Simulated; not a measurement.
# In2Ag2Se3, PBE: a self-consistent calculation at fixed positions

Program: an electronic-structure code (development build), plane waves with its own PAW datasets. The cell is a crystal's, with a point defect. It was generated, and needn't be a real material.

## Input

Lengths are in Å, energies in eV and positions fractional. Keys for the starting density, mixing and convergence are left out.

```yaml
crystal:
  lattice:
    - [0.077984, 6.108184, 0.208398]
    - [5.939981, 0.077984, -0.023437]
    - [3.031438, 2.893412, -5.6138]
  atoms:
    - { symbol: In, position: [0.483426, 0.478077, 0.994363] }
    - { symbol: In, position: [0.227729, 0.749957, 0.474329] }
    - { symbol: Ag, position: [0.019261, 0.008828, 0.985421] }
    - { symbol: Ag, position: [0.767364, 0.206073, 0.527858] }
    - { symbol: Se, position: [0.369226, 0.361648, 0.758192] }
    - { symbol: Se, position: [0.65398, 0.117938, 0.205636] }
    - { symbol: Se, position: [0.105973, 0.612329, 0.306048] }
kpoints:
  mp_grid: { grid: [3, 4, 3], shift: [0.0, 0.0, 0.0] }
magnetization:
  spin_polarized: false
scf:
  occupations: { method: fermi_dirac, width: 0.1136 }
  lower_state_search: "off"
hamiltonian:
  pseudopotentials: { kind: paw }
  xc: pbe
basis:
  ecutwfc: 420
```

## Result

- Free energy: -42781.6406 eV per cell, -6111.6629 eV per atom (its zero depends on the PAW datasets)
- Energy extrapolated to zero smearing: -42781.6017 eV per cell
- Valence electrons: 112
- k-points at the start of the run: 19
- Spin: not polarised

Electrons near each atom are the smooth valence density's integral over a sphere (radii in Å: In 1.40, Ag 1.40, Se 1.40). The spheres may overlap, only waves up to 11 Å⁻¹ are summed, and the values aren't ionic charges.

| Atom | Electrons |
|---|---|
| In 1 | 11.53 |
| In 2 | 11.85 |
| Ag 3 | 18.11 |
| Ag 4 | 17.89 |
| Se 5 | 15.21 |
| Se 6 | 15.10 |
| Se 7 | 15.52 |

Long-wave Fourier components of the smooth valence density, as its integral over the cell times exp(-iG·r), in electrons:

| h k l | d, Å | Re | Im |
|---|---|---|---|
| 0 0 1 | 5.696 | 0.03 | -9.64 |
| 1 0 0 | 5.536 | 2.65 | -4.55 |
| 0 1 1 | 5.286 | 22.2 | -10.4 |
| 0 1 0 | 5.246 | 1.19 | -18.6 |
| 1 0 1 | 5.226 | 4.97 | -14.2 |
| 1 1 1 | 4.311 | 12.8 | -2.50 |
| 1 -1 0 | 4.199 | -11.5 | 4.85 |
| 1 1 0 | 3.509 | 42.0 | 38.5 |
| 1 -1 -1 | 3.471 | 42.9 | -39.0 |
| 1 1 2 | 3.369 | 41.4 | -28.9 |
| 1 0 -1 | 3.328 | -10.2 | 6.02 |
| 1 -1 1 | 3.296 | 44.7 | 29.7 |
| 0 1 2 | 3.213 | 0.76 | -7.01 |
| 0 1 -1 | 3.186 | -5.11 | 3.48 |

This state isn't known to be the ground state.
